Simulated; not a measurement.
# Ge4Nb4Ir4, r2SCAN: a self-consistent calculation at fixed positions

Program: an electronic-structure code (development build), plane waves with its own PAW datasets. The cell is a known structure type with other elements put in, then strained and with its atoms displaced. It was generated, and needn't be a real material.

## Input

Lengths are in Å, energies in eV and positions fractional. Keys for the starting density, mixing and convergence are left out.

```yaml
crystal:
  lattice:
    - [6.492846, -0.025799, 0.015905]
    - [-0.015267, 3.855105, -0.003924]
    - [0.018049, -0.007525, 7.405504]
  atoms:
    - { symbol: Ge, position: [0.730706, 0.248158, 0.368897] }
    - { symbol: Ge, position: [0.769679, 0.792366, 0.863683] }
    - { symbol: Ge, position: [0.247187, 0.231329, 0.112649] }
    - { symbol: Ge, position: [0.271889, 0.723912, 0.653001] }
    - { symbol: Nb, position: [0.979635, 0.260715, 0.668363] }
    - { symbol: Nb, position: [0.533304, 0.747112, 0.157628] }
    - { symbol: Nb, position: [0.483187, 0.257884, 0.819913] }
    - { symbol: Nb, position: [0.022376, 0.76201, 0.316352] }
    - { symbol: Ir, position: [0.342355, 0.227371, 0.430132] }
    - { symbol: Ir, position: [0.13795, 0.753765, 0.935355] }
    - { symbol: Ir, position: [0.846172, 0.286131, 0.049927] }
    - { symbol: Ir, position: [0.646178, 0.742356, 0.564477] }
kpoints:
  mp_grid: { grid: [3, 5, 3], shift: [0.5, 0.0, 0.5] }
magnetization:
  spin_polarized: false
scf:
  occupations: { method: cold, width: 0.0198 }
  lower_state_search: "off"
hamiltonian:
  pseudopotentials: { kind: paw }
  xc: r2scan
basis:
  ecutwfc: 500
```

## Result

- Free energy: -83267.1426 eV per cell, -6938.9285 eV per atom (its zero depends on the PAW datasets)
- Energy extrapolated to zero smearing: -83267.1427 eV per cell
- Valence electrons: 176
- k-points at the start of the run: 23
- Spin: not polarised

Electrons near each atom are the smooth valence density's integral over a sphere (radii in Å: Ge 1.40, Nb 1.40, Ir 1.40). The spheres may overlap, only waves up to 11 Å⁻¹ are summed, and the values aren't ionic charges.

| Atom | Electrons |
|---|---|
| Ge 1 | 13.64 |
| Ge 2 | 13.94 |
| Ge 3 | 13.74 |
| Ge 4 | 13.80 |
| Nb 5 | 11.29 |
| Nb 6 | 11.27 |
| Nb 7 | 11.41 |
| Nb 8 | 11.19 |
| Ir 9 | 16.18 |
| Ir 10 | 16.46 |
| Ir 11 | 16.33 |
| Ir 12 | 16.30 |

Long-wave Fourier components of the smooth valence density, as the integral over the cell of the density times exp(-iG·r), in electrons:

| h k l | d, Å | Re | Im |
|---|---|---|---|
| 0 0 1 | 7.405 | 3.71 | 3.65 |
| 1 0 0 | 6.493 | -0.50 | 1.21 |
| 1 0 1 | 4.894 | 15.2 | 0.06 |
| 1 0 -1 | 4.870 | 14.4 | -0.93 |
| 0 1 0 | 3.855 | 0.68 | -0.06 |
| 0 0 2 | 3.703 | 10.9 | 0.70 |
| 0 1 -1 | 3.422 | 20.4 | 2.63 |
| 0 1 1 | 3.417 | -19.8 | -0.24 |
| 1 -1 0 | 3.326 | 0.14 | -2.16 |
| 1 1 0 | 3.303 | -1.41 | 0.48 |
| 2 0 0 | 3.246 | -24.2 | -0.26 |
| 1 0 2 | 3.223 | -10.8 | 4.35 |
| 1 0 -2 | 3.210 | 12.3 | -1.43 |
| 1 -1 1 | 3.039 | -9.22 | -3.08 |

This state isn't known to be the ground state.
